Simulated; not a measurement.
# Ho2Te2, PBE: a self-consistent calculation at fixed positions

Program: an electronic-structure code (development build), plane waves with its own PAW datasets. The cell matches entry 4031650 of the Crystallography Open Database, at 1.037 times its volume per atom.

## Input

Lengths are in Å, energies in eV and positions fractional. Keys for the starting density, mixing and convergence are left out.

```yaml
crystal:
  lattice:
    - [3.07273031, 3.07273031, 6.14546063]
    - [6.14546063, 3.07273031, 3.07273031]
    - [3.07273031, 6.14546063, 3.07273031]
  atoms:
    - { symbol: Ho, position: [0.0, 0.0, 0.0], spin: 4.0 }
    - { symbol: Ho, position: [0.5, 0.5, 0.5], spin: -4.0 }
    - { symbol: Te, position: [0.25, 0.25, 0.25] }
    - { symbol: Te, position: [0.75, 0.75, 0.75] }
kpoints:
  mp_grid: { grid: [5, 5, 5], shift: [0.5, 0.5, 0.5] }
magnetization:
  spin_polarized: true
scf:
  occupations: { method: fermi_dirac }
hamiltonian:
  pseudopotentials: { kind: paw }
  xc: pbe
basis:
  ecutwfc: 420
```

## Result

- Free energy: -36604.7045 eV per cell, -9151.1761 eV per atom (its zero depends on the PAW datasets)
- Energy extrapolated to zero smearing: -36604.5973 eV per cell
- Valence electrons: 74
- k-points at the start of the run: 19
- Spin: collinear
- Total spin moment of the cell: about 0.0 μB

Electrons near each atom are the smooth valence density's integral over a sphere (radii in Å: Ho 1.40, Te 1.40). The spheres may overlap, only waves up to 11 Å⁻¹ are summed, and the values aren't ionic charges. The spin moments are the program's own, from other spheres that don't overlap.

| Atom | Electrons | Spin moment, μB |
|---|---|---|
| Ho 1 | 18.94 | 3.35 |
| Ho 2 | 18.94 | -3.35 |
| Te 3 | 14.30 | 0.00 |
| Te 4 | 14.30 | 0.00 |

Long-wave Fourier components of the smooth valence density, as its integral over the cell times exp(-iG·r), in electrons:

| h k l | d, Å | Re | Im |
|---|---|---|---|
| 0 1 1 | 3.548 | 8.47 | 0.00 |
| 1 0 1 | 3.548 | 8.47 | 0.00 |
| 1 1 0 | 3.548 | 8.47 | 0.00 |
| 2 2 2 | 3.548 | 8.47 | 0.00 |
| 1 1 2 | 3.073 | 46.8 | 0.00 |
| 1 2 1 | 3.073 | 46.8 | 0.00 |
| 2 1 1 | 3.073 | 46.8 | 0.00 |
| 0 1 -1 | 2.173 | 34.0 | 0.00 |
| 1 -1 0 | 2.173 | 34.0 | 0.00 |
| 1 0 -1 | 2.173 | 34.0 | 0.00 |
| 2 3 3 | 2.173 | 34.0 | 0.00 |
| 3 2 3 | 2.173 | 34.0 | 0.00 |
| 3 3 2 | 2.173 | 34.0 | 0.00 |
| 0 2 0 | 1.853 | 6.53 | 0.00 |

This state isn't known to be the ground state. An open f shell has many self-consistent states, and a run often ends in a higher one.
